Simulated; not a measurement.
# YSbNi, HSE06: a self-consistent calculation at fixed positions

Program: an electronic-structure code (development build), plane waves with its own PAW datasets. The cell is strained, with displaced atoms. It was generated, and needn't be a real material.

## Input

Lengths are in Å, energies in eV and positions fractional. Keys for the starting density, mixing and convergence are left out.

```yaml
crystal:
  lattice:
    - [-0.002115, 3.159753, 3.109523]
    - [3.110289, 0.031564, 3.075844]
    - [3.145803, 3.161588, -0.00395]
  atoms:
    - { symbol: "Y", position: [0.525072, 0.465967, 0.528026], spin: 0.0 }
    - { symbol: Sb, position: [0.050837, 0.024013, 0.94416], spin: 0.0 }
    - { symbol: Ni, position: [0.258108, 0.246023, 0.265905], spin: 2.0 }
kpoints:
  mp_grid: { grid: [3, 3, 3], shift: [0, 0, 0] }
magnetization:
  spin_polarized: true
scf:
  occupations: { method: fermi_dirac }
hamiltonian:
  pseudopotentials: { kind: paw }
  xc: hse06
basis:
  ecutwfc: 420
```

## Result

The hybrid ran on the mesh above. Its free energy and density were then corrected to a 5×5×5 mesh, by adding the change that a PBE run showed between the two meshes.

- Free energy: -16180.2109 eV per cell, -5393.4036 eV per atom (its zero depends on the PAW datasets)
- Valence electrons: 44
- k-points at the start of the run: 14
- Spin: collinear, with every site's spin moment under 0.01 μB

Electrons near each atom are the smooth valence density's integral over a sphere (radii in Å: Y 1.40, Sb 1.40, Ni 1.38). The spheres may overlap, only waves up to 11 Å⁻¹ are summed, and the values aren't ionic charges.

| Atom | Electrons |
|---|---|
| Y 1 | 9.02 |
| Sb 2 | 13.36 |
| Ni 3 | 17.98 |

Long-wave Fourier components of the smooth valence density, as the integral over the cell of the density times exp(-iG·r), in electrons:

| h k l | d, Å | Re | Im |
|---|---|---|---|
| 0 0 1 | 3.622 | 1.88 | -10.2 |
| 1 0 0 | 3.619 | 2.70 | -17.1 |
| 1 1 1 | 3.615 | 5.73 | 14.3 |
| 0 1 0 | 3.567 | 4.25 | -17.7 |
| 1 0 1 | 3.145 | 0.60 | 0.60 |
| 0 1 1 | 3.129 | 0.57 | 3.10 |
| 1 1 0 | 3.094 | -0.38 | -3.49 |
| 1 1 2 | 2.230 | 20.9 | -2.07 |
| 2 1 1 | 2.216 | 20.4 | -5.71 |
| 1 0 -1 | 2.214 | 19.9 | -3.42 |
| 1 -1 0 | 2.206 | 21.0 | -3.19 |
| 0 1 -1 | 2.195 | 20.0 | -0.41 |
| 1 2 1 | 2.187 | 20.8 | -2.55 |
| 2 1 2 | 1.901 | 0.40 | -9.00 |

This state isn't known to be the ground state.
